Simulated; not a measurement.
# Cl8SbI3, r2SCAN: a self-consistent calculation at fixed positions

Program: an electronic-structure code (development build), plane waves with its own PAW datasets. The cell matches entry 7222890 of the Crystallography Open Database, at 0.976 times its volume per atom.

## Input

Lengths are in Å, energies in eV and positions fractional. Keys for the starting density, mixing and convergence are left out.

```yaml
crystal:
  lattice:
    - [6.970413, 0.0, 0.0]
    - [1.024007, 6.917849, 0.0]
    - [0.956049, 0.078741, 7.599506]
  atoms:
    - { symbol: Cl, position: [0.50023, 0.24321, 0.91687] }
    - { symbol: Cl, position: [0.49977, 0.75679, 0.08313] }
    - { symbol: Cl, position: [0.83411, 0.22296, 0.49312] }
    - { symbol: Cl, position: [0.16589, 0.77704, 0.50688] }
    - { symbol: Cl, position: [0.71984, 0.70372, 0.43366] }
    - { symbol: Cl, position: [0.28016, 0.29628, 0.56634] }
    - { symbol: Sb, position: [0.0, 0.5, 0.5] }
    - { symbol: I, position: [0.0, 0.0, 0.0] }
    - { symbol: I, position: [0.65577, 0.2333, 0.16952] }
    - { symbol: I, position: [0.34423, 0.7667, 0.83048] }
    - { symbol: Cl, position: [0.10925, 0.46646, 0.20112] }
    - { symbol: Cl, position: [0.89075, 0.53354, 0.79888] }
kpoints:
  mp_grid: { grid: [3, 3, 3], shift: [0.5, 0.0, 0.0] }
magnetization:
  spin_polarized: false
scf:
  occupations: { method: fermi_dirac }
  lower_state_search: "off"
hamiltonian:
  pseudopotentials: { kind: paw }
  xc: r2scan
basis:
  ecutwfc: 500
```

## Result

- Free energy: -37757.6276 eV per cell, -3146.4690 eV per atom (its zero depends on the PAW datasets)
- Energy extrapolated to zero smearing: -37757.6275 eV per cell
- Valence electrons: 122
- k-points at the start of the run: 14
- Spin: not polarised

Electrons near each atom are the smooth valence density's integral over a sphere (radii in Å: Cl 1.28, Sb 1.40, I 1.40). The spheres may overlap, only waves up to 11 Å⁻¹ are summed, and the values aren't ionic charges.

| Atom | Electrons |
|---|---|
| Cl 1 | 6.19 |
| Cl 2 | 6.19 |
| Cl 3 | 6.22 |
| Cl 4 | 6.22 |
| Cl 5 | 6.24 |
| Cl 6 | 6.24 |
| Sb 7 | 13.28 |
| I 8 | 14.99 |
| I 9 | 14.98 |
| I 10 | 14.98 |
| Cl 11 | 6.25 |
| Cl 12 | 6.25 |

Long-wave Fourier components of the smooth valence density, as the integral over the cell of the density times exp(-iG·r), in electrons:

| h k l | d, Å | Re | Im |
|---|---|---|---|
| 0 0 1 | 7.599 | 7.57 | 0.00 |
| 0 1 0 | 6.918 | -7.76 | 0.00 |
| 1 0 0 | 6.844 | 12.6 | 0.00 |
| 1 0 1 | 5.425 | 1.91 | 0.00 |
| 1 1 0 | 5.259 | 13.3 | 0.00 |
| 0 1 1 | 5.142 | 8.57 | 0.00 |
| 0 1 -1 | 5.089 | 41.9 | 0.00 |
| 1 0 -1 | 4.803 | -32.9 | 0.00 |
| 1 -1 0 | 4.548 | -25.4 | 0.00 |
| 1 1 1 | 4.546 | 41.5 | 0.00 |
| 1 1 -1 | 4.132 | 16.8 | 0.00 |
| 1 -1 1 | 4.037 | 10.3 | 0.00 |
| 0 0 2 | 3.800 | 21.6 | 0.00 |
| 1 -1 -1 | 3.781 | 7.29 | 0.00 |

This state isn't known to be the ground state.
